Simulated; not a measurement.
# Sr2Mn4O8, r2SCAN: a self-consistent calculation at fixed positions

Program: an electronic-structure code (development build), plane waves with its own PAW datasets. The cell is a known structure type with other elements put in, at an estimated volume. It was generated, and needn't be a real material.

## Input

Lengths are in Å, energies in eV and positions fractional. Keys for the starting density, mixing and convergence are left out.

```yaml
crystal:
  lattice:
    - [0.0, 4.50704028, 4.50704028]
    - [4.50704028, 0.0, 4.50704028]
    - [4.50704028, 4.50704028, 0.0]
  atoms:
    - { symbol: Sr, position: [0.125, 0.125, 0.125] }
    - { symbol: Sr, position: [0.875, 0.875, 0.875] }
    - { symbol: Mn, position: [0.5, 0.5, 0.5] }
    - { symbol: Mn, position: [0.0, 0.5, 0.5] }
    - { symbol: Mn, position: [0.5, 0.5, 0.0] }
    - { symbol: Mn, position: [0.5, 0.0, 0.5] }
    - { symbol: O, position: [0.26341, 0.26341, 0.26341] }
    - { symbol: O, position: [0.29023, 0.73659, 0.73659] }
    - { symbol: O, position: [0.26341, 0.26341, 0.70977] }
    - { symbol: O, position: [0.73659, 0.29023, 0.73659] }
    - { symbol: O, position: [0.70977, 0.26341, 0.26341] }
    - { symbol: O, position: [0.73659, 0.73659, 0.73659] }
    - { symbol: O, position: [0.26341, 0.70977, 0.26341] }
    - { symbol: O, position: [0.73659, 0.73659, 0.29023] }
kpoints:
  mp_grid: { grid: [4, 4, 4], shift: [0.0, 0.0, 0.0] }
magnetization:
  spin_polarized: false
scf:
  occupations: { method: fermi_dirac }
  lower_state_search: "off"
hamiltonian:
  pseudopotentials: { kind: paw }
  xc: r2scan
basis:
  ecutwfc: 500
```

## Result

- Free energy: -27273.0772 eV per cell, -1948.0769 eV per atom (its zero depends on the PAW datasets)
- Energy extrapolated to zero smearing: -27272.5832 eV per cell
- Valence electrons: 128
- k-points at the start of the run: 8
- Spin: not polarised

Electrons near each atom are the smooth valence density's integral over a sphere (radii in Å: Sr 1.40, Mn 1.40, O 0.95). The spheres may overlap, only waves up to 11 Å⁻¹ are summed, and the values aren't ionic charges.

| Atom | Electrons |
|---|---|
| Sr 1 | 8.53 |
| Sr 2 | 8.53 |
| Mn 3 | 14.32 |
| Mn 4 | 14.32 |
| Mn 5 | 14.32 |
| Mn 6 | 14.32 |
| O 7 | 5.65 |
| O 8 | 5.65 |
| O 9 | 5.65 |
| O 10 | 5.65 |
| O 11 | 5.65 |
| O 12 | 5.65 |
| O 13 | 5.65 |
| O 14 | 5.65 |

Long-wave Fourier components of the smooth valence density, as its integral over the cell times exp(-iG·r), in electrons:

| h k l | d, Å | Re | Im |
|---|---|---|---|
| 0 0 1 | 5.204 | -20.9 | 0.00 |
| 0 1 0 | 5.204 | -20.9 | 0.00 |
| 1 0 0 | 5.204 | -20.9 | 0.00 |
| 1 1 1 | 5.204 | 20.9 | 0.00 |
| 0 1 -1 | 3.187 | 11.2 | 0.00 |
| 1 0 -1 | 3.187 | 11.2 | 0.00 |
| 1 1 2 | 3.187 | -11.2 | 0.00 |
| 1 2 1 | 3.187 | -11.2 | 0.00 |
| 1 -1 0 | 3.187 | 11.2 | 0.00 |
| 2 1 1 | 3.187 | -11.2 | 0.00 |
| 0 1 2 | 2.718 | -23.8 | 0.00 |
| 0 2 1 | 2.718 | -23.8 | 0.00 |
| 1 0 2 | 2.718 | -23.8 | 0.00 |
| 1 2 2 | 2.718 | -23.8 | 0.00 |

This state isn't known to be the ground state.
